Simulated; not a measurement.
# I2Cd4As6, BLYP: a self-consistent calculation at fixed positions

Program: an electronic-structure code (development build), plane waves with its own PAW datasets. The cell is a slab in vacuum. It was generated, and needn't be a real material.

## Input

Lengths are in Å, energies in eV and positions fractional. Keys for the starting density, mixing and convergence are left out.

```yaml
crystal:
  lattice:
    - [7.908785, 0.0, 0.0]
    - [0.773275, -6.304874, 0.0]
    - [0.0, 0.0, 15.478486]
  atoms:
    - { symbol: I, position: [0.063411, 0.728869, 0.356749] }
    - { symbol: I, position: [0.486991, 0.623671, 0.054951] }
    - { symbol: Cd, position: [0.044331, 0.790106, 0.165999] }
    - { symbol: Cd, position: [0.510448, 0.133521, 0.080607] }
    - { symbol: Cd, position: [0.00723, 0.225199, 0.357467] }
    - { symbol: Cd, position: [0.469586, 0.574298, 0.241689] }
    - { symbol: As, position: [0.698337, 0.034336, 0.172248] }
    - { symbol: As, position: [0.196421, 0.146174, 0.129474] }
    - { symbol: As, position: [0.966431, 0.415916, 0.122284] }
    - { symbol: As, position: [0.546068, 0.9157, 0.286868] }
    - { symbol: As, position: [0.285938, 0.243969, 0.274978] }
    - { symbol: As, position: [0.787482, 0.383359, 0.250985] }
kpoints:
  mp_grid: { grid: [3, 3, 1], shift: [0.5, 0.5, 0.0] }
magnetization:
  spin_polarized: false
scf:
  occupations: { method: fermi_dirac, width: 0.0485 }
  lower_state_search: "off"
hamiltonian:
  pseudopotentials: { kind: paw }
  xc: blyp
basis:
  ecutwfc: 420
```

## Result

- Free energy: -77340.4315 eV per cell, -6445.0360 eV per atom (its zero depends on the PAW datasets)
- Energy extrapolated to zero smearing: -77340.4310 eV per cell
- Valence electrons: 204
- k-points at the start of the run: 5
- Spin: not polarised

Electrons near each atom are the smooth valence density's integral over a sphere (radii in Å: I 1.40, Cd 1.40, As 1.40). The spheres may overlap, only waves up to 11 Å⁻¹ are summed, and the values aren't ionic charges.

| Atom | Electrons |
|---|---|
| I 1 | 15.09 |
| I 2 | 15.11 |
| Cd 3 | 18.70 |
| Cd 4 | 19.07 |
| Cd 5 | 18.74 |
| Cd 6 | 18.87 |
| As 7 | 14.55 |
| As 8 | 14.19 |
| As 9 | 14.10 |
| As 10 | 14.11 |
| As 11 | 14.03 |
| As 12 | 14.06 |

Long-wave Fourier components of the smooth valence density, as its integral over the cell times exp(-iG·r), in electrons:

| h k l | d, Å | Re | Im |
|---|---|---|---|
| 0 0 1 | 15.479 | 43.0 | -158 |
| 1 0 0 | 7.850 | -1.02 | -8.62 |
| 0 0 2 | 7.739 | -61.3 | -39.2 |
| 1 0 1 | 7.001 | -33.1 | -2.86 |
| 1 0 -1 | 7.001 | -23.3 | 6.35 |
| 0 1 0 | 6.305 | 2.41 | -16.2 |
| 0 1 1 | 5.839 | -10.7 | -5.83 |
| 0 1 -1 | 5.839 | 14.6 | -1.68 |
| 1 0 2 | 5.511 | -0.06 | 17.4 |
| 1 0 -2 | 5.511 | -9.41 | -23.9 |
| 1 1 0 | 5.237 | -6.00 | -7.45 |
| 0 0 3 | 5.160 | -0.62 | -8.26 |
| 1 1 1 | 4.960 | -10.2 | 10.0 |
| 1 1 -1 | 4.960 | 0.68 | 0.76 |

This state isn't known to be the ground state.
